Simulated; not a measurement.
# Rh3Sb3La3, r2SCAN: a self-consistent calculation at fixed positions

Program: an electronic-structure code (development build), plane waves with its own PAW datasets. The cell is a known structure type with other elements put in, then strained and with its atoms displaced. It was generated, and needn't be a real material.

## Input

Lengths are in Å, energies in eV and positions fractional. Keys for the starting density, mixing and convergence are left out.

```yaml
crystal:
  lattice:
    - [4.090052, 6.865222, 0.144575]
    - [-3.830005, 6.715084, -0.005507]
    - [0.076424, 0.040885, 4.025851]
  atoms:
    - { symbol: Rh, position: [0.989883, 0.020699, 0.5559] }
    - { symbol: Sb, position: [0.751728, 0.251822, 0.951838] }
    - { symbol: Sb, position: [0.254537, 0.993873, 0.037083] }
    - { symbol: Sb, position: [0.994163, 0.728488, 0.953829] }
    - { symbol: La, position: [0.416954, 0.558124, 0.474293] }
    - { symbol: La, position: [0.638751, 0.96551, 0.494692] }
    - { symbol: La, position: [0.991676, 0.414852, 0.55516] }
    - { symbol: Rh, position: [0.354213, 0.318858, 0.01068] }
    - { symbol: Rh, position: [0.660436, 0.693923, 0.964288] }
kpoints:
  mp_grid: { grid: [3, 3, 5], shift: [0.5, 0.0, 0.5] }
magnetization:
  spin_polarized: false
scf:
  occupations: { method: fermi_dirac }
  lower_state_search: "off"
hamiltonian:
  pseudopotentials: { kind: paw }
  xc: r2scan
basis:
  ecutwfc: 500
```

## Result

- Free energy: -57544.8704 eV per cell, -6393.8745 eV per atom (its zero depends on the PAW datasets)
- Energy extrapolated to zero smearing: -57544.7965 eV per cell
- Valence electrons: 129
- k-points at the start of the run: 23
- Spin: not polarised

Electrons near each atom are the smooth valence density's integral over a sphere (radii in Å: Rh 1.40, Sb 1.40, La 1.40). The spheres may overlap, only waves up to 11 Å⁻¹ are summed, and the values aren't ionic charges.

| Atom | Electrons |
|---|---|
| Rh 1 | 16.39 |
| Sb 2 | 13.32 |
| Sb 3 | 13.11 |
| Sb 4 | 13.27 |
| La 5 | 8.24 |
| La 6 | 8.31 |
| La 7 | 8.29 |
| Rh 8 | 16.22 |
| Rh 9 | 16.34 |

Long-wave Fourier components of the smooth valence density, as its integral over the cell times exp(-iG·r), in electrons:

| h k l | d, Å | Re | Im |
|---|---|---|---|
| 1 0 0 | 6.949 | 6.32 | 5.14 |
| 1 1 0 | 6.785 | 4.31 | 1.81 |
| 0 1 0 | 6.726 | 7.69 | -0.60 |
| 0 0 1 | 4.023 | 27.6 | 11.3 |
| 2 1 0 | 3.992 | 17.0 | 4.94 |
| 1 -1 0 | 3.956 | 21.3 | -6.68 |
| 1 2 0 | 3.865 | 19.3 | -21.5 |
| 1 0 1 | 3.548 | -22.0 | 7.03 |
| 1 1 1 | 3.490 | -13.8 | 3.61 |
| 0 1 -1 | 3.487 | -6.99 | 1.57 |
| 2 0 0 | 3.475 | 0.27 | 3.72 |
| 1 1 -1 | 3.432 | -12.3 | -2.80 |
| 0 1 1 | 3.419 | -9.58 | 1.41 |
| 1 0 -1 | 3.419 | -3.87 | -10.3 |

This state isn't known to be the ground state.
